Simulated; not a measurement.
# H2Sn3, revPBE: a self-consistent calculation at fixed positions

Program: an electronic-structure code (development build), plane waves with its own PAW datasets. The cell is a known structure type with other elements put in, at an estimated volume. It was generated, and needn't be a real material.

## Input

Lengths are in Å, energies in eV and positions fractional. Keys for the starting density, mixing and convergence are left out.

```yaml
crystal:
  lattice:
    - [4.278108, 0.0, 0.0]
    - [-2.139054, 3.704953, 0.0]
    - [0.0, 0.0, 5.241189]
  atoms:
    - { symbol: H, position: [0.3333, 0.6667, 0.16] }
    - { symbol: H, position: [0.6667, 0.3333, 0.84] }
    - { symbol: Sn, position: [0.0, 0.0, 0.0] }
    - { symbol: Sn, position: [0.3333, 0.6667, 0.633] }
    - { symbol: Sn, position: [0.6667, 0.3333, 0.367] }
kpoints:
  mp_grid: { grid: [5, 5, 4], shift: [0.0, 0.0, 0.5] }
magnetization:
  spin_polarized: false
scf:
  occupations: { method: fermi_dirac, width: 0.0992 }
  lower_state_search: "off"
hamiltonian:
  pseudopotentials: { kind: paw }
  xc: revpbe
basis:
  ecutwfc: 420
```

## Result

- Free energy: -18119.6806 eV per cell, -3623.9361 eV per atom (its zero depends on the PAW datasets)
- Energy extrapolated to zero smearing: -18119.6509 eV per cell
- Valence electrons: 44
- k-points at the start of the run: 30
- Spin: not polarised

Electrons near each atom are the smooth valence density's integral over a sphere (radii in Å: H 0.66, Sn 1.40). The spheres may overlap, only waves up to 11 Å⁻¹ are summed, and the values aren't ionic charges.

| Atom | Electrons |
|---|---|
| H 1 | 0.55 |
| H 2 | 0.55 |
| Sn 3 | 12.12 |
| Sn 4 | 12.29 |
| Sn 5 | 12.29 |

Long-wave Fourier components of the smooth valence density, as its integral over the cell times exp(-iG·r), in electrons:

| h k l | d, Å | Re | Im |
|---|---|---|---|
| 0 0 1 | 5.241 | -2.97 | 0.00 |
| 0 1 0 | 3.705 | -0.81 | 0.00 |
| 1 0 0 | 3.705 | -0.81 | 0.00 |
| 1 -1 0 | 3.705 | -0.82 | 0.00 |
| 0 1 1 | 3.025 | 3.77 | 0.00 |
| 0 1 -1 | 3.025 | 22.8 | 0.00 |
| 1 0 1 | 3.025 | 22.8 | 0.00 |
| 1 0 -1 | 3.025 | 3.77 | 0.00 |
| 1 -1 1 | 3.025 | 3.78 | 0.00 |
| 1 -1 -1 | 3.025 | 22.8 | 0.00 |
| 0 0 2 | 2.621 | 5.23 | 0.00 |
| 0 1 2 | 2.139 | 17.0 | 0.00 |
| 0 1 -2 | 2.139 | -4.11 | 0.00 |
| 1 0 2 | 2.139 | -4.11 | 0.00 |

This state isn't known to be the ground state.
